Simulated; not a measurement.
# Ni5Tb, PBE +U: a self-consistent calculation at fixed positions

Program: an electronic-structure code (development build), plane waves with its own PAW datasets. The cell is strained, with displaced atoms. It was generated, and needn't be a real material.

## Input

Lengths are in Å, energies in eV and positions fractional. Keys for the starting density, mixing and convergence are left out.

```yaml
crystal:
  lattice:
    - [5.023727, -0.030844, 0.047735]
    - [-2.538576, 4.434084, -0.074758]
    - [0.038683, -0.047621, 3.894076]
  atoms:
    - { symbol: Ni, position: [0.506427, 0.005324, 0.503454], spin: 2.0 }
    - { symbol: Ni, position: [0.501314, 0.491548, 0.505511], spin: 2.0 }
    - { symbol: Ni, position: [0.001497, 0.506521, 0.503678], spin: 2.0 }
    - { symbol: Ni, position: [0.324605, 0.666424, 0.002477], spin: 2.0 }
    - { symbol: Ni, position: [0.67344, 0.335565, 0.01104], spin: 2.0 }
    - { symbol: Tb, position: [0.003866, 0.002971, 0.989502], spin: 6.0 }
kpoints:
  mp_grid: { grid: [4, 4, 5], shift: [0.0, 0.5, 0.5] }
magnetization:
  spin_polarized: true
scf:
  occupations: { method: fermi_dirac }
hamiltonian:
  pseudopotentials: { kind: paw }
  xc: pbe
  hubbard:
    projectors: all-electron-ortho-atomic
    sites:
      - { species: Ni, l: d, u_eff: 4.05 }
      - { species: Tb, l: f, u_eff: 3.85 }
basis:
  ecutwfc: 420
```

## Result

- Free energy: -39134.4214 eV per cell, -6522.4036 eV per atom (its zero depends on the PAW datasets)
- Energy extrapolated to zero smearing: -39134.3765 eV per cell
- Valence electrons: 109
- k-points at the start of the run: 40
- Spin: collinear
- Total spin moment of the cell: about 8.4 μB

Electrons near each atom are the smooth valence density's integral over a sphere (radii in Å: Ni 1.38, Tb 1.40). The spheres may overlap, only waves up to 11 Å⁻¹ are summed, and the values aren't ionic charges. The spin moments are the program's own, from other spheres that don't overlap.

| Atom | Electrons | Spin moment, μB |
|---|---|---|
| Ni 1 | 17.74 | 0.92 |
| Ni 2 | 17.78 | 0.75 |
| Ni 3 | 17.88 | 0.46 |
| Ni 4 | 17.88 | 0.22 |
| Ni 5 | 17.92 | 0.22 |
| Tb 6 | 16.69 | 5.96 |

Long-wave Fourier components of the smooth valence density, as its integral over the cell times exp(-iG·r), in electrons:

| h k l | d, Å | Re | Im |
|---|---|---|---|
| 0 1 0 | 4.418 | -17.2 | -0.89 |
| 1 -1 0 | 4.389 | -18.0 | -1.64 |
| 1 0 0 | 4.344 | -15.5 | 0.17 |
| 0 0 1 | 3.893 | -1.39 | 0.82 |
| 0 1 -1 | 2.955 | 11.7 | -0.33 |
| 1 -1 1 | 2.954 | 9.70 | 2.17 |
| 1 0 1 | 2.906 | 12.8 | -0.08 |
| 1 0 -1 | 2.892 | 11.5 | -1.71 |
| 0 1 1 | 2.887 | 10.3 | 1.34 |
| 1 -1 -1 | 2.872 | 10.6 | -0.26 |
| 1 -2 0 | 2.554 | 22.6 | 2.60 |
| 1 1 0 | 2.527 | 22.2 | 1.68 |
| 2 -1 0 | 2.511 | 22.0 | 0.17 |
| 0 2 0 | 2.209 | 31.3 | -0.67 |

A later search on this cell and these settings reached a lower state, so the state above isn't the ground state. An open f shell has many self-consistent states, and a run often ends in a higher one.
